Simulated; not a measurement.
# NaScSe2, PBEsol: a self-consistent calculation at fixed positions

Program: an electronic-structure code (development build), plane waves with its own PAW datasets. The cell is strained, with displaced atoms. It was generated, and needn't be a real material.

## Input

Lengths are in Å, energies in eV and positions fractional. Keys for the starting density, mixing and convergence are left out.

```yaml
crystal:
  lattice:
    - [1.901776, 3.344658, 0.025613]
    - [-1.889304, 3.337457, -0.004651]
    - [0.049146, -2.206052, 6.655359]
  atoms:
    - { symbol: Na, position: [0.002529, 0.027811, 0.007257] }
    - { symbol: Sc, position: [0.493416, 0.499511, 0.508559] }
    - { symbol: Se, position: [0.276279, 0.195541, 0.715313] }
    - { symbol: Se, position: [0.774168, 0.761877, 0.27905] }
kpoints:
  mp_grid: { grid: [6, 6, 3], shift: [0.0, 0.0, 0.0] }
magnetization:
  spin_polarized: false
scf:
  occupations: { method: fermi_dirac }
  lower_state_search: "off"
hamiltonian:
  pseudopotentials: { kind: paw }
  xc: pbesol
basis:
  ecutwfc: 420
```

## Result

- Free energy: -14441.8074 eV per cell, -3610.4518 eV per atom (its zero depends on the PAW datasets)
- Energy extrapolated to zero smearing: -14441.8072 eV per cell
- Valence electrons: 52
- k-points at the start of the run: 56
- Spin: not polarised

Electrons near each atom are the smooth valence density's integral over a sphere (radii in Å: Na 1.40, Sc 1.40, Se 1.40). The spheres may overlap, only waves up to 11 Å⁻¹ are summed, and the values aren't ionic charges.

| Atom | Electrons |
|---|---|
| Na 1 | 8.33 |
| Sc 2 | 9.69 |
| Se 3 | 15.26 |
| Se 4 | 15.21 |

Long-wave Fourier components of the smooth valence density, as its integral over the cell times exp(-iG·r), in electrons:

| h k l | d, Å | Re | Im |
|---|---|---|---|
| 0 0 1 | 6.662 | -7.12 | 0.00 |
| 0 0 2 | 3.331 | -7.81 | -2.13 |
| 1 1 -1 | 3.292 | 0.05 | -1.66 |
| 1 0 0 | 3.267 | 0.00 | -0.38 |
| 0 1 0 | 3.243 | 4.80 | -0.58 |
| 1 1 0 | 3.175 | -8.99 | -0.45 |
| 0 1 -1 | 3.137 | -9.16 | -3.13 |
| 1 0 -1 | 3.120 | -8.41 | 4.70 |
| 1 0 1 | 2.777 | 32.4 | -3.33 |
| 1 1 -2 | 2.769 | 32.4 | -0.98 |
| 0 1 1 | 2.735 | 30.6 | 1.16 |
| 1 1 1 | 2.571 | 8.25 | -1.48 |
| 0 1 -2 | 2.555 | 4.47 | -0.74 |
| 1 0 -2 | 2.525 | 8.33 | -1.82 |

This state isn't known to be the ground state.
